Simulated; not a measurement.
# Lu2H4Sr2Cd4P4, r2SCAN: a self-consistent calculation at fixed positions

Program: an electronic-structure code (development build), plane waves with its own PAW datasets. The cell is a stack of two films. It was generated, and needn't be a real material.

## Input

Lengths are in Å, energies in eV and positions fractional. Keys for the starting density, mixing and convergence are left out.

```yaml
crystal:
  lattice:
    - [3.847083, 0.049546, -0.026652]
    - [1.966449, 3.292972, 0.071783]
    - [-0.181348, 0.668693, 26.136257]
  atoms:
    - { symbol: Lu, position: [0.374804, 0.888826, 0.048577] }
    - { symbol: Lu, position: [0.716472, 0.189714, 0.147075] }
    - { symbol: H, position: [0.727876, 0.198502, 0.072712] }
    - { symbol: H, position: [0.052331, 0.541994, 0.170501] }
    - { symbol: H, position: [0.068695, 0.532158, 0.023165] }
    - { symbol: H, position: [0.38936, 0.848603, 0.120225] }
    - { symbol: Sr, position: [0.796053, 0.785705, 0.714195] }
    - { symbol: Sr, position: [0.814061, 0.763266, 0.326308] }
    - { symbol: Cd, position: [0.466019, 0.466553, 0.580211] }
    - { symbol: Cd, position: [0.153467, 0.122553, 0.969865] }
    - { symbol: Cd, position: [0.487016, 0.458528, 0.460891] }
    - { symbol: Cd, position: [0.141224, 0.131859, 0.847571] }
    - { symbol: P, position: [0.141228, 0.110865, 0.629407] }
    - { symbol: P, position: [0.470286, 0.46009, 0.243213] }
    - { symbol: P, position: [0.13891, 0.113803, 0.411993] }
    - { symbol: P, position: [0.477459, 0.452728, 0.800447] }
kpoints:
  mp_grid: { grid: [6, 6, 1], shift: [0.0, 0.0, 0.5] }
magnetization:
  spin_polarized: false
scf:
  occupations: { method: fermi_dirac, width: 0.1069 }
  lower_state_search: "off"
hamiltonian:
  pseudopotentials: { kind: paw }
  xc: r2scan
basis:
  ecutwfc: 500
```

## Result

- Free energy: -72772.0206 eV per cell, -4548.2513 eV per atom (its zero depends on the PAW datasets)
- Energy extrapolated to zero smearing: -72771.8766 eV per cell
- Valence electrons: 174
- k-points at the start of the run: 20
- Spin: not polarised

Electrons near each atom are the smooth valence density's integral over a sphere (radii in Å: Lu 1.40, H 0.66, Sr 1.40, Cd 1.40, P 1.39). The spheres may overlap, only waves up to 11 Å⁻¹ are summed, and the values aren't ionic charges.

| Atom | Electrons |
|---|---|
| Lu 1 | 23.30 |
| Lu 2 | 22.85 |
| H 3 | 0.72 |
| H 4 | 0.65 |
| H 5 | 0.67 |
| H 6 | 0.74 |
| Sr 7 | 8.05 |
| Sr 8 | 8.07 |
| Cd 9 | 18.78 |
| Cd 10 | 19.05 |
| Cd 11 | 18.79 |
| Cd 12 | 18.80 |
| P 13 | 4.53 |
| P 14 | 4.22 |
| P 15 | 4.53 |
| P 16 | 4.56 |

Long-wave Fourier components of the smooth valence density, as its integral over the cell times exp(-iG·r), in electrons:

| h k l | d, Å | Re | Im |
|---|---|---|---|
| 0 0 1 | 26.108 | 23.4 | -3.05 |
| 0 0 2 | 13.054 | 32.8 | -16.4 |
| 0 0 3 | 8.703 | -11.7 | -13.3 |
| 0 0 4 | 6.527 | -9.79 | -11.1 |
| 0 0 5 | 5.222 | 17.2 | -9.05 |
| 0 0 6 | 4.351 | 16.6 | 14.8 |
| 0 0 7 | 3.730 | 44.1 | -21.1 |
| 1 1 0 | 3.353 | 30.2 | -22.9 |
| 1 1 1 | 3.331 | -1.34 | -51.3 |
| 1 1 -1 | 3.320 | -32.1 | -29.8 |
| 1 0 0 | 3.276 | -24.8 | -16.8 |
| 1 0 -1 | 3.266 | -1.09 | -28.5 |
| 0 1 0 | 3.264 | 12.6 | -25.7 |
| 0 0 8 | 3.264 | -19.9 | 28.7 |

This state isn't known to be the ground state.
